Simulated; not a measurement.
# Bi2Ag2I2Se4, r2SCAN: a self-consistent calculation at fixed positions

Program: an electronic-structure code (development build), plane waves with its own PAW datasets. The cell is a known structure type with other elements put in, at an estimated volume. It was generated, and needn't be a real material.

## Input

Lengths are in Å, energies in eV and positions fractional. Keys for the starting density, mixing and convergence are left out.

```yaml
crystal:
  lattice:
    - [0.0, 4.123724, 0.0]
    - [6.718267, -2.061862, 0.0]
    - [0.154, 0.0, -10.025805]
  atoms:
    - { symbol: Bi, position: [0.28679, 0.57358, 0.31286] }
    - { symbol: Bi, position: [0.71321, 0.42642, 0.68714] }
    - { symbol: Ag, position: [0.0, 0.0, 0.5] }
    - { symbol: Ag, position: [0.0, 0.0, 0.0] }
    - { symbol: I, position: [0.36088, 0.72176, 0.9234] }
    - { symbol: I, position: [0.63912, 0.27824, 0.0766] }
    - { symbol: Se, position: [0.92128, 0.84256, 0.25835] }
    - { symbol: Se, position: [0.07872, 0.15744, 0.74165] }
    - { symbol: Se, position: [0.35803, 0.71606, 0.55798] }
    - { symbol: Se, position: [0.64197, 0.28394, 0.44202] }
kpoints:
  mp_grid: { grid: [5, 3, 2], shift: [0.5, 0.0, 0.5] }
magnetization:
  spin_polarized: false
scf:
  occupations: { method: gaussian, width: 0.0199 }
  lower_state_search: "off"
hamiltonian:
  pseudopotentials: { kind: paw }
  xc: r2scan
basis:
  ecutwfc: 500
```

## Result

- Free energy: -77001.0993 eV per cell, -7700.1099 eV per atom (its zero depends on the PAW datasets)
- Energy extrapolated to zero smearing: -77001.0973 eV per cell
- Valence electrons: 166
- k-points at the start of the run: 15
- Spin: not polarised

Electrons near each atom are the smooth valence density's integral over a sphere (radii in Å: Bi 1.40, Ag 1.40, I 1.40, Se 1.40). The spheres may overlap, only waves up to 11 Å⁻¹ are summed, and the values aren't ionic charges.

| Atom | Electrons |
|---|---|
| Bi 1 | 12.70 |
| Bi 2 | 12.70 |
| Ag 3 | 17.93 |
| Ag 4 | 17.95 |
| I 5 | 15.08 |
| I 6 | 15.08 |
| Se 7 | 14.98 |
| Se 8 | 14.98 |
| Se 9 | 15.00 |
| Se 10 | 15.00 |

Long-wave Fourier components of the smooth valence density, as its integral over the cell times exp(-iG·r), in electrons:

| h k l | d, Å | Re | Im |
|---|---|---|---|
| 0 0 1 | 10.026 | -12.5 | 0.00 |
| 0 1 0 | 6.718 | 16.3 | 0.00 |
| 0 1 1 | 5.621 | 19.0 | 0.00 |
| 0 1 -1 | 5.541 | -1.92 | 0.00 |
| 0 0 2 | 5.013 | 25.3 | 0.00 |
| 0 1 2 | 4.048 | 9.84 | 0.00 |
| 0 1 -2 | 3.988 | 34.0 | 0.00 |
| 1 0 0 | 3.942 | 15.5 | 0.00 |
| 1 -1 0 | 3.942 | 15.5 | 0.00 |
| 1 0 1 | 3.674 | 11.2 | 0.00 |
| 1 -1 -1 | 3.674 | 11.2 | 0.00 |
| 1 0 -1 | 3.663 | -8.36 | 0.00 |
| 1 -1 1 | 3.663 | -8.37 | 0.00 |
| 0 2 0 | 3.359 | -13.5 | 0.00 |

This state isn't known to be the ground state.
